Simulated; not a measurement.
# Se8Cu3La4, PBE: a self-consistent calculation at fixed positions

Program: an electronic-structure code (development build), plane waves with its own PAW datasets. The cell is a crystal's, with a point defect. It was generated, and needn't be a real material.

## Input

Lengths are in Å, energies in eV and positions fractional. Keys for the starting density, mixing and convergence are left out.

```yaml
crystal:
  lattice:
    - [6.442994, 0.040818, 0.20177]
    - [0.045305, 7.326572, -0.222365]
    - [-0.664127, -0.216053, 6.930083]
  atoms:
    - { symbol: Se, position: [0.11436, 0.411655, 0.296802] }
    - { symbol: Se, position: [0.891254, 0.897965, 0.218254] }
    - { symbol: Se, position: [0.917658, 0.602645, 0.738772] }
    - { symbol: Se, position: [0.086099, 0.126364, 0.807071] }
    - { symbol: Se, position: [0.557423, 0.269469, 0.981051] }
    - { symbol: Se, position: [0.420761, 0.776985, 0.506656] }
    - { symbol: Se, position: [0.417848, 0.717629, 0.020671] }
    - { symbol: Se, position: [0.59504, 0.200241, 0.487798] }
    - { symbol: Cu, position: [0.056312, 0.656814, 0.037446] }
    - { symbol: Cu, position: [0.903678, 0.345834, 0.913961] }
    - { symbol: Cu, position: [0.089247, 0.817895, 0.55231] }
    - { symbol: La, position: [0.311079, 0.043442, 0.187306] }
    - { symbol: La, position: [0.714017, 0.544055, 0.326646] }
    - { symbol: La, position: [0.703493, 0.954037, 0.811111] }
    - { symbol: La, position: [0.30231, 0.456417, 0.719395] }
kpoints:
  mp_grid: { grid: [3, 3, 3], shift: [0.5, 0.0, 0.0] }
magnetization:
  spin_polarized: false
scf:
  occupations: { method: fermi_dirac }
  lower_state_search: "off"
hamiltonian:
  pseudopotentials: { kind: paw }
  xc: pbe
basis:
  ecutwfc: 420
```

## Result

- Free energy: -88645.5620 eV per cell, -5909.7041 eV per atom (its zero depends on the PAW datasets)
- Energy extrapolated to zero smearing: -88645.4558 eV per cell
- Valence electrons: 229
- k-points at the start of the run: 14
- Spin: not polarised

Electrons near each atom are the smooth valence density's integral over a sphere (radii in Å: Se 1.40, Cu 1.40, La 1.40). The spheres may overlap, only waves up to 11 Å⁻¹ are summed, and the values aren't ionic charges.

| Atom | Electrons |
|---|---|
| Se 1 | 15.08 |
| Se 2 | 15.11 |
| Se 3 | 15.46 |
| Se 4 | 15.40 |
| Se 5 | 15.33 |
| Se 6 | 15.33 |
| Se 7 | 15.31 |
| Se 8 | 15.12 |
| Cu 9 | 18.92 |
| Cu 10 | 19.01 |
| Cu 11 | 18.65 |
| La 12 | 8.31 |
| La 13 | 8.28 |
| La 14 | 8.35 |
| La 15 | 8.40 |

Long-wave Fourier components of the smooth valence density, as its integral over the cell times exp(-iG·r), in electrons:

| h k l | d, Å | Re | Im |
|---|---|---|---|
| 0 1 0 | 7.316 | -12.6 | 16.3 |
| 0 0 1 | 6.938 | 19.3 | 10.9 |
| 1 0 0 | 6.433 | 32.2 | -6.55 |
| 0 1 -1 | 5.195 | -24.8 | -11.7 |
| 0 1 1 | 4.887 | -6.14 | -17.0 |
| 1 0 -1 | 4.875 | 18.3 | -3.27 |
| 1 1 0 | 4.849 | 5.29 | 15.2 |
| 1 -1 0 | 4.813 | -34.4 | -14.4 |
| 1 0 1 | 4.574 | 10.4 | 18.0 |
| 1 1 -1 | 4.151 | -17.8 | -11.4 |
| 1 -1 -1 | 3.968 | -8.84 | 14.1 |
| 1 -1 1 | 3.941 | -3.83 | 2.39 |
| 1 1 1 | 3.819 | 6.31 | -1.56 |
| 0 2 0 | 3.658 | -36.5 | 5.79 |

This state isn't known to be the ground state.
